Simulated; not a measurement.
# Rb2Li2Cr2O8, PBE: a self-consistent calculation at fixed positions

Program: an electronic-structure code (development build), plane waves with its own PAW datasets. The cell is strained, with displaced atoms. It was generated, and needn't be a real material.

## Input

Lengths are in Å, energies in eV and positions fractional. Keys for the starting density, mixing and convergence are left out.

```yaml
crystal:
  lattice:
    - [5.49294, 0.000545, 0.015669]
    - [-2.745998, 4.793803, -0.017663]
    - [0.026294, -0.019046, 9.256209]
  atoms:
    - { symbol: Rb, position: [0.997761, 0.003641, 0.004902] }
    - { symbol: Rb, position: [0.011449, 0.004336, 0.515147] }
    - { symbol: Li, position: [0.343732, 0.660716, 0.18463] }
    - { symbol: Li, position: [0.643169, 0.314513, 0.683272] }
    - { symbol: Cr, position: [0.326994, 0.643148, 0.791092] }
    - { symbol: Cr, position: [0.662462, 0.321167, 0.292448] }
    - { symbol: O, position: [0.325657, 0.649165, 0.967743] }
    - { symbol: O, position: [0.653327, 0.329298, 0.465785] }
    - { symbol: O, position: [0.408327, 0.362778, 0.23574] }
    - { symbol: O, position: [0.647141, 0.05699, 0.226239] }
    - { symbol: O, position: [0.944671, 0.589323, 0.230942] }
    - { symbol: O, position: [0.371693, 0.393638, 0.730488] }
    - { symbol: O, position: [0.029694, 0.634841, 0.727975] }
    - { symbol: O, position: [0.603749, 0.957035, 0.740244] }
kpoints:
  mp_grid: { grid: [4, 4, 2], shift: [0.5, 0.5, 0.0] }
magnetization:
  spin_polarized: false
scf:
  occupations: { method: fermi_dirac }
  lower_state_search: "off"
hamiltonian:
  pseudopotentials: { kind: paw }
  xc: pbe
basis:
  ecutwfc: 420
```

## Result

- Free energy: -18247.4729 eV per cell, -1303.3909 eV per atom (its zero depends on the PAW datasets)
- Energy extrapolated to zero smearing: -18247.4729 eV per cell
- Valence electrons: 100
- k-points at the start of the run: 16
- Spin: not polarised

Electrons near each atom are the smooth valence density's integral over a sphere (radii in Å: Rb 1.40, Li 1.40, Cr 1.40, O 0.95). The spheres may overlap, only waves up to 11 Å⁻¹ are summed, and the values aren't ionic charges.

| Atom | Electrons |
|---|---|
| Rb 1 | 7.45 |
| Rb 2 | 7.45 |
| Li 3 | 3.32 |
| Li 4 | 3.70 |
| Cr 5 | 16.56 |
| Cr 6 | 17.78 |
| O 7 | 5.70 |
| O 8 | 5.76 |
| O 9 | 5.76 |
| O 10 | 5.85 |
| O 11 | 5.73 |
| O 12 | 5.76 |
| O 13 | 5.63 |
| O 14 | 5.64 |

Long-wave Fourier components of the smooth valence density, as the integral over the cell of the density times exp(-iG·r), in electrons:

| h k l | d, Å | Re | Im |
|---|---|---|---|
| 0 0 1 | 9.256 | 0.11 | 0.48 |
| 0 1 0 | 4.794 | -13.1 | -3.24 |
| 1 0 0 | 4.767 | -12.4 | 0.44 |
| 1 -1 0 | 4.766 | -9.98 | -0.36 |
| 0 0 2 | 4.628 | -32.1 | 3.46 |
| 0 1 -1 | 4.264 | 20.7 | 15.5 |
| 0 1 1 | 4.250 | -21.8 | 13.7 |
| 1 -1 1 | 4.249 | -21.3 | 18.3 |
| 1 0 1 | 4.243 | 22.2 | -12.8 |
| 1 0 -1 | 4.233 | -21.0 | -14.7 |
| 1 -1 -1 | 4.225 | 21.5 | 14.0 |
| 0 1 -2 | 3.337 | 19.0 | 6.96 |
| 1 -1 2 | 3.332 | 17.9 | -4.75 |
| 1 0 2 | 3.325 | 19.7 | -7.33 |

This state isn't known to be the ground state. Spin polarisation was switched off, and a magnetic state may lie much lower.
